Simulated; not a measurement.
# Sb2Na2Ti2O, r2SCAN +U: a self-consistent calculation at fixed positions

Program: an electronic-structure code (development build), plane waves with its own PAW datasets. The cell is strained, with displaced atoms. It was generated, and needn't be a real material.

## Input

Lengths are in Å, energies in eV and positions fractional. Keys for the starting density, mixing and convergence are left out.

```yaml
crystal:
  lattice:
    - [0.000234, 4.180128, -0.000341]
    - [4.179993, 0.000234, 0.000571]
    - [2.088976, 2.090861, -8.330739]
  atoms:
    - { symbol: Sb, position: [0.111089, 0.156881, 0.747602] }
    - { symbol: Sb, position: [0.839108, 0.880617, 0.24285] }
    - { symbol: Na, position: [0.327145, 0.306587, 0.372246] }
    - { symbol: Na, position: [0.695334, 0.699468, 0.623333] }
    - { symbol: Ti, position: [0.473372, 0.014694, 0.997407] }
    - { symbol: Ti, position: [0.959318, 0.517847, 0.02228] }
    - { symbol: O, position: [0.495863, 0.532314, 0.988877] }
kpoints:
  mp_grid: { grid: [5, 5, 2], shift: [0.0, 0.0, 0.0] }
magnetization:
  spin_polarized: true
scf:
  occupations: { method: fermi_dirac }
hamiltonian:
  pseudopotentials: { kind: paw }
  xc: r2scan
  hubbard:
    projectors: all-electron-ortho-atomic
    sites:
      - { species: Ti, l: d, u_eff: 4.4 }
      - { species: O, l: p, u_eff: 3.76 }
basis:
  ecutwfc: 500
```

## Result

- Free energy: -21550.9840 eV per cell, -3078.7120 eV per atom (its zero depends on the PAW datasets)
- Energy extrapolated to zero smearing: -21550.9624 eV per cell
- Valence electrons: 78
- k-points at the start of the run: 26
- Spin: collinear
- Total spin moment of the cell: about 2.3 μB

Electrons near each atom are the smooth valence density's integral over a sphere (radii in Å: Sb 1.40, Na 1.40, Ti 1.40, O 0.95). The spheres may overlap, only waves up to 11 Å⁻¹ are summed, and the values aren't ionic charges. The spin moments are the program's own, from other spheres that don't overlap.

| Atom | Electrons | Spin moment, μB |
|---|---|---|
| Sb 1 | 13.26 | -0.13 |
| Sb 2 | 13.39 | -0.09 |
| Na 3 | 8.29 | -0.01 |
| Na 4 | 8.29 | -0.01 |
| Ti 5 | 10.86 | 0.89 |
| Ti 6 | 10.89 | 0.90 |
| O 7 | 5.84 | -0.07 |

Long-wave Fourier components of the smooth valence density, as its integral over the cell times exp(-iG·r), in electrons:

| h k l | d, Å | Re | Im |
|---|---|---|---|
| 0 0 1 | 8.331 | 16.2 | -1.09 |
| 0 0 2 | 4.165 | 0.01 | -2.80 |
| 1 0 1 | 4.055 | 6.23 | 2.34 |
| 0 1 0 | 4.055 | 4.33 | -0.33 |
| 1 0 0 | 4.054 | 3.13 | 3.38 |
| 0 1 1 | 4.054 | 5.76 | 0.73 |
| 0 1 -1 | 3.340 | -6.63 | 2.03 |
| 1 0 2 | 3.340 | -3.86 | -5.79 |
| 1 0 -1 | 3.340 | -6.78 | -0.80 |
| 0 1 2 | 3.339 | -3.16 | 3.61 |
| 1 1 1 | 2.956 | 20.8 | -0.98 |
| 1 -1 0 | 2.956 | 21.0 | 0.71 |
| 1 1 0 | 2.786 | -21.1 | -1.51 |
| 1 -1 1 | 2.786 | -18.8 | -1.76 |

This state isn't known to be the ground state.
